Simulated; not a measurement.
# O4Fe2Ni2, LDA: a self-consistent calculation at fixed positions

Program: an electronic-structure code (development build), plane waves with its own PAW datasets. The cell is a known structure type with other elements put in, at an estimated volume. It was generated, and needn't be a real material.

## Input

Lengths are in Å, energies in eV and positions fractional. Keys for the starting density, mixing and convergence are left out.

```yaml
crystal:
  lattice:
    - [5.38029387, 0.0, 0.0]
    - [0.0, 2.57397801, 0.0]
    - [-1.73230297, 0.0, 5.29809957]
  atoms:
    - { symbol: O, position: [0.2969, 0.504, 0.3561] }
    - { symbol: O, position: [0.7031, 0.004, 0.1439] }
    - { symbol: O, position: [0.7031, 0.496, 0.6439] }
    - { symbol: O, position: [0.2969, 0.996, 0.8561] }
    - { symbol: Fe, position: [0.5, 0.0, 0.5] }
    - { symbol: Fe, position: [0.5, 0.5, 0.0] }
    - { symbol: Ni, position: [0.0, 0.0, 0.0] }
    - { symbol: Ni, position: [0.0, 0.5, 0.5] }
kpoints:
  mp_grid: { grid: [4, 7, 4], shift: [0.0, 0.5, 0.0] }
magnetization:
  spin_polarized: false
scf:
  occupations: { method: gaussian, width: 0.0141 }
  lower_state_search: "off"
hamiltonian:
  pseudopotentials: { kind: paw }
  xc: lda
basis:
  ecutwfc: 420
```

## Result

- Free energy: -22600.3912 eV per cell, -2825.0489 eV per atom (its zero depends on the PAW datasets)
- Energy extrapolated to zero smearing: -22600.3903 eV per cell
- Valence electrons: 92
- k-points at the start of the run: 40
- Spin: not polarised

Electrons near each atom are the smooth valence density's integral over a sphere (radii in Å: O 0.95, Fe 1.40, Ni 1.38). The spheres may overlap, only waves up to 11 Å⁻¹ are summed, and the values aren't ionic charges.

| Atom | Electrons |
|---|---|
| O 1 | 5.82 |
| O 2 | 5.82 |
| O 3 | 5.82 |
| O 4 | 5.82 |
| Fe 5 | 18.43 |
| Fe 6 | 18.43 |
| Ni 7 | 17.60 |
| Ni 8 | 17.60 |

Long-wave Fourier components of the smooth valence density, as its integral over the cell times exp(-iG·r), in electrons:

| h k l | d, Å | Re | Im |
|---|---|---|---|
| 1 0 0 | 5.114 | -1.94 | 0.00 |
| 1 0 -2 | 2.723 | -9.66 | 0.00 |
| 0 0 2 | 2.649 | 42.8 | 0.00 |
| 2 0 0 | 2.557 | 32.7 | 0.00 |
| 0 1 1 | 2.315 | 13.0 | 0.00 |
| 0 1 -1 | 2.315 | 13.0 | 0.00 |
| 1 1 0 | 2.299 | 0.34 | 0.00 |
| 1 -1 0 | 2.299 | -0.34 | 0.00 |
| 1 1 -1 | 2.226 | 28.6 | 0.00 |
| 1 -1 -1 | 2.226 | 28.6 | 0.00 |
| 2 0 -2 | 2.216 | 51.3 | 0.00 |
| 1 0 2 | 2.101 | 16.9 | 0.00 |
| 1 1 1 | 2.009 | 44.9 | 0.00 |
| 1 -1 1 | 2.009 | 44.9 | 0.00 |

This state isn't known to be the ground state.
